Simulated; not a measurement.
# Ca2H2I2, a composed functional: a self-consistent calculation at fixed positions

Program: an electronic-structure code (development build), plane waves with its own PAW datasets. The cell is a known structure type with other elements put in, then strained and with its atoms displaced. It was generated, and needn't be a real material.

## Input

Lengths are in Å, energies in eV and positions fractional. Keys for the starting density, mixing and convergence are left out.

```yaml
crystal:
  lattice:
    - [4.060935, 0.008998, -0.003084]
    - [0.008998, 4.088357, -0.00189]
    - [-0.006325, -0.003876, 8.235582]
  atoms:
    - { symbol: Ca, position: [0.001115, 0.498162, 0.14247] }
    - { symbol: Ca, position: [0.505794, 0.001113, 0.863178] }
    - { symbol: H, position: [0.007608, 0.99139, 0.999107] }
    - { symbol: H, position: [0.500938, 0.509779, 0.005669] }
    - { symbol: I, position: [0.002396, 0.492928, 0.674765] }
    - { symbol: I, position: [0.505586, 0.994413, 0.329616] }
kpoints:
  mp_grid: { grid: [5, 5, 3], shift: [0.5, 0.5, 0.5] }
magnetization:
  spin_polarized: false
scf:
  occupations: { method: fermi_dirac, width: 0.0778 }
  lower_state_search: "off"
hamiltonian:
  pseudopotentials: { kind: paw }
  xc:
    exchange: { pbe: { weight: 1.0, kappa: 1.23, mu: 0.2731 } }
    correlation: pbe
basis:
  ecutwfc: 420
```

## Result

- Free energy: -18848.9502 eV per cell, -3141.4917 eV per atom (its zero depends on the PAW datasets)
- Energy extrapolated to zero smearing: -18848.9502 eV per cell
- Valence electrons: 56
- k-points at the start of the run: 38
- Spin: not polarised

Electrons near each atom are the smooth valence density's integral over a sphere (radii in Å: Ca 1.40, H 0.66, I 1.40). The spheres may overlap, only waves up to 11 Å⁻¹ are summed, and the values aren't ionic charges.

| Atom | Electrons |
|---|---|
| Ca 1 | 8.39 |
| Ca 2 | 8.39 |
| H 3 | 0.68 |
| H 4 | 0.68 |
| I 5 | 15.18 |
| I 6 | 15.18 |

Long-wave Fourier components of the smooth valence density, as its integral over the cell times exp(-iG·r), in electrons:

| h k l | d, Å | Re | Im |
|---|---|---|---|
| 0 0 1 | 8.236 | -1.25 | -0.03 |
| 0 0 2 | 4.118 | -14.9 | 0.42 |
| 0 1 0 | 4.088 | 0.01 | -0.14 |
| 1 0 0 | 4.061 | 0.01 | 0.42 |
| 0 1 -1 | 3.663 | -0.93 | 11.0 |
| 0 1 1 | 3.661 | 0.70 | -10.9 |
| 1 0 -1 | 3.644 | -0.20 | -11.0 |
| 1 0 1 | 3.640 | 0.42 | 11.0 |
| 0 1 -2 | 2.903 | 1.49 | -26.9 |
| 0 1 2 | 2.900 | 0.16 | 27.2 |
| 1 0 -2 | 2.894 | -0.19 | 26.7 |
| 1 0 2 | 2.889 | -1.47 | -27.0 |
| 1 1 0 | 2.888 | -28.8 | -0.12 |
| 1 -1 0 | 2.875 | -28.6 | 1.48 |

This state isn't known to be the ground state.
